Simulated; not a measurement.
# F8Sc2Li2, r2SCAN: a self-consistent calculation at fixed positions

Program: an electronic-structure code (development build), plane waves with its own PAW datasets. The cell is strained, with displaced atoms. It was generated, and needn't be a real material.

## Input

Lengths are in Å, energies in eV and positions fractional. Keys for the starting density, mixing and convergence are left out.

```yaml
crystal:
  lattice:
    - [0.009814, 4.882419, -0.029752]
    - [5.01224, 0.009814, 0.035221]
    - [2.475404, 2.476208, -5.174199]
  atoms:
    - { symbol: F, position: [0.130233, 0.326626, 0.915549] }
    - { symbol: F, position: [0.835672, 0.966472, 0.414877] }
    - { symbol: F, position: [0.481304, 0.749189, 0.916123] }
    - { symbol: F, position: [0.257419, 0.619347, 0.416843] }
    - { symbol: F, position: [0.893599, 0.666352, 0.082247] }
    - { symbol: F, position: [0.155029, 0.025213, 0.591177] }
    - { symbol: F, position: [0.53969, 0.251096, 0.083955] }
    - { symbol: F, position: [0.73615, 0.36831, 0.605584] }
    - { symbol: Sc, position: [0.866873, 0.61369, 0.765153] }
    - { symbol: Sc, position: [0.127228, 0.373572, 0.238482] }
    - { symbol: Li, position: [0.381971, 0.114255, 0.751891] }
    - { symbol: Li, position: [0.622001, 0.885199, 0.244776] }
kpoints:
  mp_grid: { grid: [4, 4, 4], shift: [0.5, 0.0, 0.5] }
magnetization:
  spin_polarized: false
scf:
  occupations: { method: fermi_dirac }
  lower_state_search: "off"
hamiltonian:
  pseudopotentials: { kind: paw }
  xc: r2scan
basis:
  ecutwfc: 500
```

## Result

- Free energy: -11192.8590 eV per cell, -932.7382 eV per atom (its zero depends on the PAW datasets)
- Energy extrapolated to zero smearing: -11192.8590 eV per cell
- Valence electrons: 84
- k-points at the start of the run: 32
- Spin: not polarised

Electrons near each atom are the smooth valence density's integral over a sphere (radii in Å: F 0.96, Sc 1.40, Li 1.40). The spheres may overlap, only waves up to 11 Å⁻¹ are summed, and the values aren't ionic charges.

| Atom | Electrons |
|---|---|
| F 1 | 6.79 |
| F 2 | 6.77 |
| F 3 | 6.80 |
| F 4 | 6.77 |
| F 5 | 6.79 |
| F 6 | 6.77 |
| F 7 | 6.80 |
| F 8 | 6.78 |
| Sc 9 | 9.82 |
| Sc 10 | 9.71 |
| Li 11 | 3.98 |
| Li 12 | 3.86 |

Long-wave Fourier components of the smooth valence density, as its integral over the cell times exp(-iG·r), in electrons:

| h k l | d, Å | Re | Im |
|---|---|---|---|
| 0 0 1 | 5.176 | 2.12 | 1.07 |
| 0 1 0 | 4.536 | -11.0 | -0.61 |
| 0 1 1 | 4.487 | -12.0 | -0.77 |
| 1 0 1 | 4.436 | -11.4 | 0.05 |
| 1 0 0 | 4.396 | 10.4 | 0.54 |
| 1 1 1 | 3.504 | -1.38 | -0.08 |
| 1 -1 0 | 3.490 | 0.63 | 0.03 |
| 1 -1 1 | 2.918 | 14.0 | -0.57 |
| 1 1 0 | 2.903 | -11.6 | 0.45 |
| 1 1 2 | 2.900 | 13.0 | 0.01 |
| 1 -1 -1 | 2.870 | -13.4 | -0.97 |
| 0 1 -1 | 2.861 | -6.92 | 0.02 |
| 1 0 2 | 2.834 | 4.14 | -1.47 |
| 0 1 2 | 2.824 | -6.27 | 1.24 |

This state isn't known to be the ground state.
